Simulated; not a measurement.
# Dy4Co4Ge4, r2SCAN: a self-consistent calculation at fixed positions

Program: an electronic-structure code (development build), plane waves with its own PAW datasets. The cell is a known structure type with other elements put in, at an estimated volume. It was generated, and needn't be a real material.

## Input

Lengths are in Å, energies in eV and positions fractional. Keys for the starting density, mixing and convergence are left out.

```yaml
crystal:
  lattice:
    - [7.011491, 0.0, 0.0]
    - [0.0, 4.246109, 0.0]
    - [0.0, 0.0, 7.236153]
  atoms:
    - { symbol: Dy, position: [0.98961, 0.25, 0.69089] }
    - { symbol: Dy, position: [0.51039, 0.75, 0.19089] }
    - { symbol: Dy, position: [0.48961, 0.25, 0.80911] }
    - { symbol: Dy, position: [0.01039, 0.75, 0.30911] }
    - { symbol: Co, position: [0.1499, 0.25, 0.0654] }
    - { symbol: Co, position: [0.3501, 0.75, 0.5654] }
    - { symbol: Co, position: [0.6499, 0.25, 0.4346] }
    - { symbol: Co, position: [0.8501, 0.75, 0.9346] }
    - { symbol: Ge, position: [0.301, 0.25, 0.397] }
    - { symbol: Ge, position: [0.199, 0.75, 0.897] }
    - { symbol: Ge, position: [0.801, 0.25, 0.103] }
    - { symbol: Ge, position: [0.699, 0.75, 0.603] }
kpoints:
  mp_grid: { grid: [3, 4, 3], shift: [0.5, 0.5, 0.5] }
magnetization:
  spin_polarized: false
scf:
  occupations: { method: cold, width: 0.0993 }
hamiltonian:
  pseudopotentials: { kind: paw }
  xc: r2scan
basis:
  ecutwfc: 500
```

## Result

- Free energy: -80197.2037 eV per cell, -6683.1003 eV per atom (its zero depends on the PAW datasets)
- Energy extrapolated to zero smearing: -80197.1635 eV per cell
- Valence electrons: 204
- k-points at the start of the run: 8
- Spin: not polarised

Electrons near each atom are the smooth valence density's integral over a sphere (radii in Å: Dy 1.40, Co 1.39, Ge 1.40). The spheres may overlap, only waves up to 11 Å⁻¹ are summed, and the values aren't ionic charges.

| Atom | Electrons |
|---|---|
| Dy 1 | 17.87 |
| Dy 2 | 17.87 |
| Dy 3 | 17.87 |
| Dy 4 | 17.87 |
| Co 5 | 16.78 |
| Co 6 | 16.78 |
| Co 7 | 16.78 |
| Co 8 | 16.78 |
| Ge 9 | 13.27 |
| Ge 10 | 13.27 |
| Ge 11 | 13.27 |
| Ge 12 | 13.27 |

Long-wave Fourier components of the smooth valence density, as its integral over the cell times exp(-iG·r), in electrons:

| h k l | d, Å | Re | Im |
|---|---|---|---|
| 1 0 1 | 5.035 | 21.0 | 0.00 |
| 1 0 -1 | 5.035 | 21.0 | 0.00 |
| 0 1 1 | 3.662 | 5.19 | 0.00 |
| 0 1 -1 | 3.662 | -5.19 | 0.00 |
| 0 0 2 | 3.618 | 7.22 | 0.00 |
| 2 0 0 | 3.506 | 4.56 | 0.00 |
| 1 1 1 | 3.246 | -9.61 | 0.00 |
| 1 1 -1 | 3.246 | -9.61 | 0.00 |
| 1 -1 1 | 3.246 | 9.61 | 0.00 |
| 1 -1 -1 | 3.246 | 9.61 | 0.00 |
| 1 0 2 | 3.215 | 8.23 | 0.00 |
| 1 0 -2 | 3.215 | -8.23 | 0.00 |
| 2 0 1 | 3.155 | -11.6 | 0.00 |
| 2 0 -1 | 3.155 | 11.6 | 0.00 |

This state isn't known to be the ground state.
